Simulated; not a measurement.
# PbF2, a composed functional: a self-consistent calculation at fixed positions

Program: an electronic-structure code (development build), plane waves with its own PAW datasets. The cell is a slab in vacuum. It was generated, and needn't be a real material.

## Input

Lengths are in Å, energies in eV and positions fractional. Keys for the starting density, mixing and convergence are left out.

```yaml
crystal:
  lattice:
    - [4.123585, 0.0, 0.0]
    - [2.043393, -3.503399, 0.0]
    - [0.0, 0.0, 18.86857764]
  atoms:
    - { symbol: Pb, position: [0.132098, 0.227955, 0.486927] }
    - { symbol: F, position: [0.467613, 0.536329, 0.54951559] }
    - { symbol: F, position: [0.766899, 0.872497, 0.45048441] }
kpoints:
  mp_grid: { grid: [5, 5, 1], shift: [0.0, 0.5, 0.0] }
magnetization:
  spin_polarized: false
scf:
  occupations: { method: fermi_dirac, width: 0.0255 }
  lower_state_search: "off"
hamiltonian:
  pseudopotentials: { kind: paw }
  xc: { exchange: r2scan, correlation: pbesol }
efield:
  axis: 3
  dipole_correction: true
  amplitude: 0.192
basis:
  ecutwfc: 500
```

## Result

- Free energy: -13558.9624 eV per cell, -4519.6541 eV per atom (its zero depends on the PAW datasets)
- Energy extrapolated to zero smearing: -13558.9624 eV per cell
- Valence electrons: 28
- k-points at the start of the run: 13
- Spin: not polarised

Electrons near each atom are the smooth valence density's integral over a sphere (radii in Å: Pb 1.40, F 0.96). The spheres may overlap, only waves up to 11 Å⁻¹ are summed, and the values aren't ionic charges.

| Atom | Electrons |
|---|---|
| Pb 1 | 11.69 |
| F 2 | 6.68 |
| F 3 | 6.74 |

Long-wave Fourier components of the smooth valence density, as its integral over the cell times exp(-iG·r), in electrons:

| h k l | d, Å | Re | Im |
|---|---|---|---|
| 0 0 1 | 18.869 | -26.9 | -1.08 |
| 0 0 2 | 9.434 | 23.8 | 2.06 |
| 0 0 3 | 6.290 | -19.3 | -2.84 |
| 0 0 4 | 4.717 | 13.9 | 3.39 |
| 0 0 5 | 3.774 | -8.49 | -3.69 |
| 1 0 0 | 3.562 | 0.53 | -1.54 |
| 1 1 0 | 3.546 | -3.26 | -2.15 |
| 0 1 0 | 3.503 | -0.47 | -2.74 |
| 1 0 1 | 3.500 | 0.96 | -0.78 |
| 1 0 -1 | 3.500 | -2.42 | 4.20 |
| 1 1 1 | 3.485 | 4.20 | 5.76 |
| 1 1 -1 | 3.485 | 2.39 | -1.18 |
| 0 1 1 | 3.445 | 0.61 | -0.24 |
| 0 1 -1 | 3.445 | 0.20 | 6.08 |

This state isn't known to be the ground state.
